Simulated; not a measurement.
# Ag3Ce3Sb3, PBE: a self-consistent calculation at fixed positions

Program: an electronic-structure code (development build), plane waves with its own PAW datasets. The cell is a known structure type with other elements put in, then strained and with its atoms displaced. It was generated, and needn't be a real material.

## Input

Lengths are in Å, energies in eV and positions fractional. Keys for the starting density, mixing and convergence are left out.

```yaml
crystal:
  lattice:
    - [3.81032, 6.6026, 0.001429]
    - [-3.810219, 6.602541, -0.000683]
    - [0.001249, 0.000255, 4.505456]
  atoms:
    - { symbol: Ag, position: [0.341054, 0.319378, 0.469947] }
    - { symbol: Ag, position: [0.65706, 0.652054, 0.505062] }
    - { symbol: Ag, position: [0.984698, 0.016925, 0.989871] }
    - { symbol: Ce, position: [0.577974, 0.423515, 0.946478] }
    - { symbol: Ce, position: [0.410788, 0.990147, 0.993475] }
    - { symbol: Ce, position: [0.004759, 0.599403, 0.002659] }
    - { symbol: Sb, position: [0.240691, 0.762813, 0.508851] }
    - { symbol: Sb, position: [0.746701, 0.994862, 0.494229] }
    - { symbol: Sb, position: [0.997444, 0.241401, 0.525663] }
kpoints:
  mp_grid: { grid: [3, 3, 4], shift: [0.0, 0.0, 0.5] }
magnetization:
  spin_polarized: false
scf:
  occupations: { method: fermi_dirac }
  lower_state_search: "off"
hamiltonian:
  pseudopotentials: { kind: paw }
  xc: pbe
basis:
  ecutwfc: 420
```

## Result

- Free energy: -61955.1667 eV per cell, -6883.9074 eV per atom (its zero depends on the PAW datasets)
- Energy extrapolated to zero smearing: -61954.7194 eV per cell
- Valence electrons: 138
- k-points at the start of the run: 18
- Spin: not polarised

Electrons near each atom are the smooth valence density's integral over a sphere (radii in Å: Ag 1.40, Ce 1.40, Sb 1.40). The spheres may overlap, only waves up to 11 Å⁻¹ are summed, and the values aren't ionic charges.

| Atom | Electrons |
|---|---|
| Ag 1 | 18.15 |
| Ag 2 | 18.19 |
| Ag 3 | 18.20 |
| Ce 4 | 9.33 |
| Ce 5 | 9.30 |
| Ce 6 | 9.28 |
| Sb 7 | 13.17 |
| Sb 8 | 13.15 |
| Sb 9 | 13.15 |

Long-wave Fourier components of the smooth valence density, as its integral over the cell times exp(-iG·r), in electrons:

| h k l | d, Å | Re | Im |
|---|---|---|---|
| 1 1 0 | 6.603 | 9.35 | -1.78 |
| 1 0 0 | 6.600 | 4.95 | 0.90 |
| 0 1 0 | 6.600 | 8.12 | -1.21 |
| 0 0 1 | 4.505 | -27.7 | 3.35 |
| 2 1 0 | 3.812 | 26.1 | -4.69 |
| 1 2 0 | 3.812 | 24.1 | 10.4 |
| 1 -1 0 | 3.810 | 26.2 | 8.30 |
| 1 0 1 | 3.722 | 12.4 | 2.03 |
| 0 1 -1 | 3.722 | 13.4 | 0.40 |
| 1 1 1 | 3.722 | 17.5 | 6.33 |
| 1 1 -1 | 3.721 | 7.45 | -3.35 |
| 0 1 1 | 3.720 | 12.1 | 0.46 |
| 1 0 -1 | 3.720 | 17.7 | -1.34 |
| 2 2 0 | 3.301 | -3.47 | -6.31 |

This state isn't known to be the ground state.
